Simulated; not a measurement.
# OP2Ni2, LDA with spin-orbit coupling: a self-consistent calculation at fixed positions

Program: an electronic-structure code (development build), plane waves with its own PAW datasets. The cell is a known structure type with other elements put in, at an estimated volume. It was generated, and needn't be a real material.

## Input

Lengths are in Å, energies in eV and positions fractional. Keys for the starting density, mixing and convergence are left out.

```yaml
crystal:
  lattice:
    - [0.0, 3.46790026, 0.0]
    - [3.46790026, 0.0, 0.0]
    - [1.73395013, 1.73395013, -5.609889]
  atoms:
    - { symbol: O, position: [0.0, 0.0, 0.0] }
    - { symbol: P, position: [0.357, 0.357, 0.286] }
    - { symbol: P, position: [0.643, 0.643, 0.714] }
    - { symbol: Ni, position: [0.75, 0.25, 0.5], spin: 2, spin_axis: [0.28321, 0.28321, -0.91629] }
    - { symbol: Ni, position: [0.25, 0.75, 0.5], spin: 2, spin_axis: [0.28321, 0.28321, -0.91629] }
kpoints:
  mp_grid: { grid: [5, 5, 3], shift: [0.0, 0.0, 0.0] }
magnetization:
  noncollinear: true
  spin_orbit: true
scf:
  occupations: { method: gaussian, width: 0.1546 }
hamiltonian:
  pseudopotentials: { kind: paw_fr }
  xc: lda
basis:
  ecutwfc: 420
```

## Result

- Free energy: -13550.5089 eV per cell, -2710.1018 eV per atom (its zero depends on the PAW datasets)
- Energy extrapolated to zero smearing: -13550.4865 eV per cell
- Valence electrons: 52
- k-points at the start of the run: 24
- Spin: spinor wavefunctions
- Total spin moment of the cell: about (0.2, 0.2, -0.8) μB

Electrons near each atom are the smooth valence density's integral over a sphere (radii in Å: O 0.95, P 1.39, Ni 1.38). The spheres may overlap, only waves up to 11 Å⁻¹ are summed, and the values aren't ionic charges. The spin moments are the program's own, under a smooth weight round each atom that overlaps its neighbours', so an atom can show some of a neighbour's spin and they needn't add up to the total.

| Atom | Electrons | Spin moment (x, y, z), μB |
|---|---|---|
| O 1 | 5.21 | 0.22, 0.22, -0.77 |
| P 2 | 5.10 | 0.01, 0.01, -0.02 |
| P 3 | 5.10 | 0.01, 0.01, -0.02 |
| Ni 4 | 18.77 | -0.01, -0.01, 0.03 |
| Ni 5 | 18.77 | -0.01, -0.01, 0.03 |

Long-wave Fourier components of the smooth valence density, as its integral over the cell times exp(-iG·r), in electrons:

| h k l | d, Å | Re | Im |
|---|---|---|---|
| 0 0 1 | 5.610 | -28.9 | 0.00 |
| 0 1 0 | 3.313 | 2.13 | 0.00 |
| 0 1 1 | 3.313 | 2.13 | 0.00 |
| 1 0 0 | 3.313 | 2.13 | 0.00 |
| 1 0 1 | 3.313 | 2.13 | 0.00 |
| 0 0 2 | 2.805 | 27.9 | 0.00 |
| 0 1 2 | 2.543 | 5.86 | 0.00 |
| 0 1 -1 | 2.543 | 5.86 | 0.00 |
| 1 0 2 | 2.543 | 5.86 | 0.00 |
| 1 0 -1 | 2.543 | 5.86 | 0.00 |
| 1 1 1 | 2.452 | -18.7 | 0.00 |
| 1 -1 0 | 2.452 | -18.7 | 0.00 |
| 1 1 0 | 2.247 | 25.8 | 0.00 |
| 1 1 2 | 2.247 | 25.8 | 0.00 |

This state isn't known to be the ground state.
